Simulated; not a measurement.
# Na4Ag2As2, HSE06: a self-consistent calculation at fixed positions

Program: an electronic-structure code (development build), plane waves with its own PAW datasets. The cell is strained, with displaced atoms. It was generated, and needn't be a real material.

## Input

Lengths are in Å, energies in eV and positions fractional. Keys for the starting density, mixing and convergence are left out.

```yaml
crystal:
  lattice:
    - [4.418275, 3.676746, 0.011792]
    - [4.414639, -3.672403, -0.007851]
    - [-0.002506, -0.014919, -5.645409]
  atoms:
    - { symbol: Na, position: [0.69894, 0.957501, 0.695415] }
    - { symbol: Na, position: [0.309012, 0.032662, 0.232856] }
    - { symbol: Na, position: [0.97159, 0.67069, 0.265283] }
    - { symbol: Na, position: [0.072526, 0.310168, 0.779841] }
    - { symbol: Ag, position: [0.517796, 0.514477, 0.985502] }
    - { symbol: Ag, position: [0.523853, 0.481242, 0.506759] }
    - { symbol: As, position: [0.215477, 0.781035, 0.739811] }
    - { symbol: As, position: [0.791879, 0.218921, 0.258513] }
kpoints:
  mp_grid: { grid: [2, 2, 2], shift: [0, 0, 0] }
magnetization:
  spin_polarized: false
scf:
  occupations: { method: fermi_dirac }
hamiltonian:
  pseudopotentials: { kind: paw }
  xc: hse06
basis:
  ecutwfc: 420
```

## Result

The hybrid ran on the mesh above. Its free energy and density were then corrected to a 3×3×3 mesh, by adding the change that a PBE run showed between the two meshes.

- Free energy: -30851.5614 eV per cell, -3856.4452 eV per atom (its zero depends on the PAW datasets)
- Valence electrons: 104
- k-points at the start of the run: 8
- Spin: not polarised

Electrons near each atom are the smooth valence density's integral over a sphere (radii in Å: Na 1.40, Ag 1.40, As 1.40). The spheres may overlap, only waves up to 11 Å⁻¹ are summed, and the values aren't ionic charges.

| Atom | Electrons |
|---|---|
| Na 1 | 8.27 |
| Na 2 | 8.25 |
| Na 3 | 8.26 |
| Na 4 | 8.26 |
| Ag 5 | 18.17 |
| Ag 6 | 18.22 |
| As 7 | 14.08 |
| As 8 | 14.12 |

Long-wave Fourier components of the smooth valence density, as the integral over the cell of the density times exp(-iG·r), in electrons:

| h k l | d, Å | Re | Im |
|---|---|---|---|
| 1 0 0 | 5.652 | -17.2 | 2.26 |
| 0 1 0 | 5.647 | -19.4 | -0.37 |
| 0 0 1 | 5.645 | -2.73 | 1.71 |
| 1 1 0 | 4.417 | 36.9 | -3.44 |
| 1 0 -1 | 4.004 | -13.3 | -1.47 |
| 0 1 1 | 3.999 | -15.6 | -1.35 |
| 0 1 -1 | 3.985 | 11.5 | 1.94 |
| 1 0 1 | 3.985 | 14.6 | -7.00 |
| 1 -1 0 | 3.675 | 4.09 | -3.19 |
| 1 1 -1 | 3.480 | 0.73 | -7.56 |
| 1 1 1 | 3.477 | -3.24 | -5.07 |
| 1 -1 -1 | 3.087 | 18.8 | -2.82 |
| 1 -1 1 | 3.072 | -15.1 | 6.92 |
| 2 0 0 | 2.826 | 6.43 | -7.84 |

This state isn't known to be the ground state.
